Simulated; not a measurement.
# TlPr3, r2SCAN +U: a self-consistent calculation at fixed positions

Program: an electronic-structure code (development build), plane waves with its own PAW datasets. The cell is strained, with displaced atoms. It was generated, and needn't be a real material.

## Input

Lengths are in Å, energies in eV and positions fractional. Keys for the starting density, mixing and convergence are left out.

```yaml
crystal:
  lattice:
    - [5.003506, -0.007652, 0.009656]
    - [-0.007652, 4.939795, -0.020477]
    - [0.009656, -0.020477, 5.007878]
  atoms:
    - { symbol: Tl, position: [0.975838, 0.013115, 0.007579], spin: 0.0 }
    - { symbol: Pr, position: [0.08015, 0.499047, 0.501979], spin: 2.0 }
    - { symbol: Pr, position: [0.566825, 0.995219, 0.533002], spin: 2.0 }
    - { symbol: Pr, position: [0.539381, 0.458237, 0.00107], spin: 2.0 }
kpoints:
  mp_grid: { grid: [4, 4, 4], shift: [0.5, 0.5, 0.0] }
magnetization:
  spin_polarized: true
scf:
  occupations: { method: gaussian, width: 0.0596 }
hamiltonian:
  pseudopotentials: { kind: paw }
  xc: r2scan
  hubbard: { projectors: atomic, sites: [{ species: Pr, l: f, u_eff: 5.98 }] }
basis:
  ecutwfc: 500
```

## Result

- Free energy: -32304.1121 eV per cell, -8076.0280 eV per atom (its zero depends on the PAW datasets)
- Energy extrapolated to zero smearing: -32304.1110 eV per cell
- Valence electrons: 52
- k-points at the start of the run: 32
- Spin: collinear
- Total spin moment of the cell: about 8.0 μB

Electrons near each atom are the smooth valence density's integral over a sphere (radii in Å: Tl 1.40, Pr 1.40). The spheres may overlap, only waves up to 11 Å⁻¹ are summed, and the values aren't ionic charges. The spin moments are the program's own, from other spheres that don't overlap.

| Atom | Electrons | Spin moment, μB |
|---|---|---|
| Tl 1 | 11.45 | -0.08 |
| Pr 2 | 10.44 | 2.42 |
| Pr 3 | 10.47 | 2.33 |
| Pr 4 | 10.47 | 2.30 |

Long-wave Fourier components of the smooth valence density, as its integral over the cell times exp(-iG·r), in electrons:

| h k l | d, Å | Re | Im |
|---|---|---|---|
| 0 0 1 | 5.008 | 1.19 | 1.49 |
| 1 0 0 | 5.003 | 0.81 | 3.13 |
| 0 1 0 | 4.940 | 1.30 | -3.02 |
| 1 0 1 | 3.546 | 1.17 | 1.91 |
| 1 0 -1 | 3.533 | 2.13 | 5.00 |
| 0 1 -1 | 3.531 | 1.84 | -3.53 |
| 1 -1 0 | 3.521 | 1.86 | 4.80 |
| 1 1 0 | 3.510 | 2.74 | 6.43 |
| 0 1 1 | 3.502 | 1.68 | -1.60 |
| 1 -1 1 | 2.892 | 19.7 | -7.15 |
| 1 1 -1 | 2.878 | 21.4 | -2.50 |
| 1 1 1 | 2.870 | 20.4 | -5.23 |
| 1 -1 -1 | 2.869 | 20.3 | -4.36 |
| 0 0 2 | 2.504 | 17.5 | -2.38 |

This state isn't known to be the ground state. An open f shell has many self-consistent states, and a run often ends in a higher one.
